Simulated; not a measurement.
# TbB2Ru3, RPBE +U: a self-consistent calculation at fixed positions

Program: an electronic-structure code (development build), plane waves with its own PAW datasets. The cell is a slab in vacuum. It was generated, and needn't be a real material.

## Input

Lengths are in Å, energies in eV and positions fractional. Keys for the starting density, mixing and convergence are left out.

```yaml
crystal:
  lattice:
    - [5.977321, 0.0, 0.0]
    - [2.245604, 4.654188, 0.0]
    - [0.0, 0.0, 10.991601]
  atoms:
    - { symbol: Tb, position: [0.060021, 0.965899, 0.055452] }
    - { symbol: B, position: [0.636283, 0.166835, 0.189529] }
    - { symbol: B, position: [0.811454, 0.587078, 0.108131] }
    - { symbol: Ru, position: [0.194046, 0.420412, 0.16895] }
    - { symbol: Ru, position: [0.553682, 0.502674, 0.043765] }
    - { symbol: Ru, position: [0.552185, 0.960202, 0.032977] }
kpoints:
  mp_grid: { grid: [4, 4, 1], shift: [0.5, 0.0, 0.0] }
magnetization:
  spin_polarized: false
scf:
  occupations: { method: cold, width: 0.0321 }
hamiltonian:
  pseudopotentials: { kind: paw }
  xc: rpbe
  hubbard:
    projectors: all-electron-ortho-atomic
    sites:
      - { species: Ru, l: d, u: 3.05, j: 0.53 }
      - { species: Tb, l: f, u: 6.76, j: 0.41 }
basis:
  ecutwfc: 420
```

## Result

- Free energy: -27906.6511 eV per cell, -4651.1085 eV per atom (its zero depends on the PAW datasets)
- Energy extrapolated to zero smearing: -27906.6518 eV per cell
- Valence electrons: 73
- k-points at the start of the run: 8
- Spin: not polarised

Electrons near each atom are the smooth valence density's integral over a sphere (radii in Å: Tb 1.40, B 1.15, Ru 1.40). The spheres may overlap, only waves up to 11 Å⁻¹ are summed, and the values aren't ionic charges.

| Atom | Electrons |
|---|---|
| Tb 1 | 16.72 |
| B 2 | 2.42 |
| B 3 | 3.03 |
| Ru 4 | 15.07 |
| Ru 5 | 15.51 |
| Ru 6 | 15.39 |

Eigenvalues of the Hubbard occupation matrices (for one spin):

- Tb 1 4f: 0.01 0.02 0.05 1.00 1.00 1.00 1.00
- Ru 4 4d: 0.59 0.67 0.79 0.83 0.85
- Ru 5 4d: 0.65 0.70 0.73 0.77 0.85
- Ru 6 4d: 0.63 0.68 0.74 0.78 0.85

Long-wave Fourier components of the smooth valence density, as its integral over the cell times exp(-iG·r), in electrons:

| h k l | d, Å | Re | Im |
|---|---|---|---|
| 0 0 1 | 10.992 | 57.5 | -31.4 |
| 0 0 2 | 5.496 | 27.9 | -38.5 |
| 1 0 0 | 5.383 | -7.17 | -5.62 |
| 1 0 1 | 4.835 | -16.1 | -2.74 |
| 1 0 -1 | 4.835 | -0.70 | 1.26 |
| 1 1 0 | 4.663 | 3.10 | 3.32 |
| 0 1 0 | 4.654 | 1.92 | -0.32 |
| 1 1 1 | 4.293 | 12.9 | 1.43 |
| 1 1 -1 | 4.293 | 0.39 | -4.63 |
| 0 1 1 | 4.286 | 2.21 | 8.99 |
| 0 1 -1 | 4.286 | 10.8 | -2.35 |
| 1 0 2 | 3.846 | -17.2 | 6.63 |
| 1 0 -2 | 3.846 | -4.22 | 9.27 |
| 0 0 3 | 3.664 | 9.75 | -27.2 |

This state isn't known to be the ground state.
